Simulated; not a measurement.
# SbNi2Cl, PBE +U with spin-orbit coupling: a self-consistent calculation at fixed positions

Program: an electronic-structure code (development build), plane waves with its own PAW datasets. The cell is a known structure type with other elements put in, then strained and with its atoms displaced. It was generated, and needn't be a real material.

## Input

Lengths are in Å, energies in eV and positions fractional. Keys for the starting density, mixing and convergence are left out.

```yaml
crystal:
  lattice:
    - [0.105296, 3.146711, 3.183593]
    - [3.14253, 0.117502, 3.171387]
    - [3.199083, 3.191058, 0.060949]
  atoms:
    - { symbol: Sb, position: [0.541181, 0.439362, 0.50904] }
    - { symbol: Ni, position: [0.173267, 0.251485, 0.274693], spin: 2, spin_axis: [0.70793, 0.70615, 0.01349] }
    - { symbol: Ni, position: [0.745278, 0.704476, 0.763249], spin: 2, spin_axis: [0.70793, 0.70615, 0.01349] }
    - { symbol: Cl, position: [0.95406, 0.991933, 0.058156] }
kpoints:
  mp_grid: { grid: [5, 5, 5], shift: [0.5, 0.5, 0.0] }
magnetization:
  noncollinear: true
  spin_orbit: true
scf:
  occupations: { method: fermi_dirac }
hamiltonian:
  pseudopotentials: { kind: paw_fr }
  xc: pbe
  hubbard:
    sites: [{ species: Ni, l: d, u_eff: 6.33 }]
    projectors: all-electron-ortho-atomic
basis:
  ecutwfc: 420
```

## Result

- Free energy: -19239.3382 eV per cell, -4809.8345 eV per atom (its zero depends on the PAW datasets)
- Energy extrapolated to zero smearing: -19239.3022 eV per cell
- Valence electrons: 58
- k-points at the start of the run: 125
- Spin: spinor wavefunctions, with every site's spin moment under 0.01 μB

Electrons near each atom are the smooth valence density's integral over a sphere (radii in Å: Sb 1.40, Ni 1.38, Cl 1.28). The spheres may overlap, only waves up to 11 Å⁻¹ are summed, and the values aren't ionic charges.

| Atom | Electrons |
|---|---|
| Sb 1 | 13.23 |
| Ni 2 | 17.74 |
| Ni 3 | 17.62 |
| Cl 4 | 6.23 |

Eigenvalues of the Hubbard occupation matrices (spin and orbital together):

- Ni 2 3d: 0.87 0.87 0.92 0.92 0.93 0.93 0.94 0.94 0.95 0.95
- Ni 3 3d: 0.86 0.86 0.91 0.91 0.93 0.93 0.94 0.94 0.95 0.95

Long-wave Fourier components of the smooth valence density, as its integral over the cell times exp(-iG·r), in electrons:

| h k l | d, Å | Re | Im |
|---|---|---|---|
| 1 1 1 | 3.718 | -7.18 | -1.13 |
| 0 0 1 | 3.623 | -7.20 | -0.81 |
| 1 0 0 | 3.554 | 0.78 | 5.43 |
| 0 1 0 | 3.535 | -9.38 | -4.08 |
| 1 1 0 | 3.146 | -13.2 | -8.44 |
| 0 1 1 | 3.115 | -15.4 | 1.32 |
| 1 0 1 | 3.106 | -14.9 | -6.87 |
| 1 1 2 | 2.259 | 31.6 | 2.90 |
| 2 1 1 | 2.236 | 27.6 | 10.6 |
| 1 2 1 | 2.230 | 29.0 | 12.1 |
| 1 0 -1 | 2.197 | 28.3 | 7.95 |
| 0 1 -1 | 2.186 | 29.4 | 9.26 |
| 1 -1 0 | 2.145 | 27.5 | -0.86 |
| 2 2 1 | 1.922 | -2.34 | 0.90 |

A later search on this cell and these settings reached a state 28 meV per atom lower, so the state above isn't the ground state.
